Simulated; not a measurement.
# RhS4Mo2, PBE with spin-orbit coupling: a self-consistent calculation at fixed positions

Program: an electronic-structure code (development build), plane waves with its own PAW datasets. The cell is a known structure type with other elements put in, then strained and with its atoms displaced. It was generated, and needn't be a real material.

## Input

Lengths are in Å, energies in eV and positions fractional. Keys for the starting density, mixing and convergence are left out.

```yaml
crystal:
  lattice:
    - [0.030819, 3.29876, 0.013301]
    - [3.690806, -1.593681, 5.235457]
    - [2.872041, 0.005858, -5.250925]
  atoms:
    - { symbol: Rh, position: [0.99963, 0.976574, 0.989326], spin: 1, spin_axis: [0.47987, 0.00098, -0.87734] }
    - { symbol: S, position: [0.400423, 0.748364, 0.027224] }
    - { symbol: S, position: [0.603034, 0.252481, 0.965505] }
    - { symbol: S, position: [0.149695, 0.233984, 0.448977] }
    - { symbol: S, position: [0.960679, 0.837281, 0.584898] }
    - { symbol: Mo, position: [0.265741, 0.509653, 0.316461], spin: 2, spin_axis: [0.47987, 0.00098, -0.87734] }
    - { symbol: Mo, position: [0.71349, 0.488813, 0.663673], spin: 2, spin_axis: [0.47987, 0.00098, -0.87734] }
kpoints:
  mp_grid: { grid: [6, 3, 4], shift: [0.0, 0.5, 0.0] }
magnetization:
  noncollinear: true
  spin_orbit: true
scf:
  occupations: { method: fermi_dirac }
hamiltonian:
  pseudopotentials: { kind: paw_fr }
  xc: pbe
basis:
  ecutwfc: 420
```

## Result

- Free energy: -19930.2297 eV per cell, -2847.1757 eV per atom (its zero depends on the PAW datasets)
- Energy extrapolated to zero smearing: -19930.1783 eV per cell
- Valence electrons: 69
- k-points at the start of the run: 72
- Spin: spinor wavefunctions, with every site's spin moment under 0.01 μB

Electrons near each atom are the smooth valence density's integral over a sphere (radii in Å: Rh 1.40, S 1.32, Mo 1.40). The spheres may overlap, only waves up to 11 Å⁻¹ are summed, and the values aren't ionic charges.

| Atom | Electrons |
|---|---|
| Rh 1 | 16.76 |
| S 2 | 5.59 |
| S 3 | 5.42 |
| S 4 | 5.89 |
| S 5 | 5.56 |
| Mo 6 | 12.81 |
| Mo 7 | 13.00 |

Long-wave Fourier components of the smooth valence density, as its integral over the cell times exp(-iG·r), in electrons:

| h k l | d, Å | Re | Im |
|---|---|---|---|
| 0 1 0 | 5.766 | -5.81 | 1.40 |
| 0 0 1 | 5.376 | 4.59 | 1.41 |
| 0 1 -1 | 5.247 | 22.5 | 0.55 |
| 0 1 1 | 3.279 | 17.2 | 4.37 |
| 0 2 -1 | 3.191 | 4.87 | 1.11 |
| 1 0 0 | 3.188 | 8.32 | -1.69 |
| 1 -1 0 | 3.154 | 13.8 | -2.01 |
| 0 1 -2 | 2.991 | 15.4 | -0.91 |
| 1 -1 1 | 2.890 | 18.3 | 1.19 |
| 1 0 -1 | 2.887 | 18.6 | 0.10 |
| 0 2 0 | 2.883 | 16.2 | 4.99 |
| 0 0 2 | 2.688 | 8.63 | -0.04 |
| 0 2 -2 | 2.623 | -6.74 | 3.63 |
| 1 0 1 | 2.618 | -8.06 | 0.97 |

This state isn't known to be the ground state.
